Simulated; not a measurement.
# Sn4Ni2Sc2, a composed functional: a self-consistent calculation at fixed positions

Program: an electronic-structure code (development build), plane waves with its own PAW datasets. The cell is a known structure type with other elements put in, then strained and with its atoms displaced. It was generated, and needn't be a real material.

## Input

Lengths are in Å, energies in eV and positions fractional. Keys for the starting density, mixing and convergence are left out.

```yaml
crystal:
  lattice:
    - [4.406612, 0.008422, 0.130731]
    - [2.193342, -5.244904, 0.078119]
    - [-0.209422, 0.017269, -7.374939]
  atoms:
    - { symbol: Sn, position: [0.378553, 0.290153, 0.031024] }
    - { symbol: Sn, position: [0.662945, 0.745114, 0.561346] }
    - { symbol: Sn, position: [0.599777, 0.714878, 0.9534] }
    - { symbol: Sn, position: [0.363321, 0.246728, 0.464148] }
    - { symbol: Ni, position: [0.196875, 0.605455, 0.755668] }
    - { symbol: Ni, position: [0.770773, 0.399318, 0.253897] }
    - { symbol: Sc, position: [0.934077, 0.182064, 0.785049] }
    - { symbol: Sc, position: [0.126282, 0.797037, 0.28003] }
kpoints:
  mp_grid: { grid: [5, 4, 3], shift: [0.0, 0.5, 0.5] }
magnetization:
  spin_polarized: false
scf:
  occupations: { method: fermi_dirac, width: 0.049 }
  lower_state_search: "off"
hamiltonian:
  pseudopotentials: { kind: paw }
  xc: { exchange: { b88: 0.35, rpbe: 0.65 }, correlation: pbesol }
basis:
  ecutwfc: 420
```

## Result

- Free energy: -40176.7169 eV per cell, -5022.0896 eV per atom (its zero depends on the PAW datasets)
- Energy extrapolated to zero smearing: -40176.6945 eV per cell
- Valence electrons: 114
- k-points at the start of the run: 30
- Spin: not polarised

Electrons near each atom are the smooth valence density's integral over a sphere (radii in Å: Sn 1.40, Ni 1.38, Sc 1.40). The spheres may overlap, only waves up to 11 Å⁻¹ are summed, and the values aren't ionic charges.

| Atom | Electrons |
|---|---|
| Sn 1 | 12.41 |
| Sn 2 | 12.39 |
| Sn 3 | 12.38 |
| Sn 4 | 12.29 |
| Ni 5 | 17.67 |
| Ni 6 | 17.50 |
| Sc 7 | 9.46 |
| Sc 8 | 9.39 |

Long-wave Fourier components of the smooth valence density, as its integral over the cell times exp(-iG·r), in electrons:

| h k l | d, Å | Re | Im |
|---|---|---|---|
| 0 0 1 | 7.365 | 0.97 | 3.05 |
| 0 1 0 | 5.249 | -25.3 | 0.86 |
| 0 1 -1 | 4.285 | 10.8 | -3.10 |
| 0 1 1 | 4.265 | -19.7 | -1.25 |
| 1 0 0 | 4.065 | -7.81 | -1.81 |
| 1 1 0 | 4.053 | -0.17 | -0.09 |
| 0 0 2 | 3.683 | -10.9 | 6.84 |
| 1 0 -1 | 3.639 | -16.1 | -3.96 |
| 1 1 -1 | 3.637 | 17.9 | 2.72 |
| 1 0 1 | 3.483 | 10.6 | 2.24 |
| 1 1 1 | 3.471 | -5.59 | -6.94 |
| 0 1 -2 | 3.022 | 12.6 | -3.43 |
| 0 1 2 | 3.008 | 16.3 | -2.40 |
| 1 1 -2 | 2.804 | -37.2 | -4.30 |

This state isn't known to be the ground state.
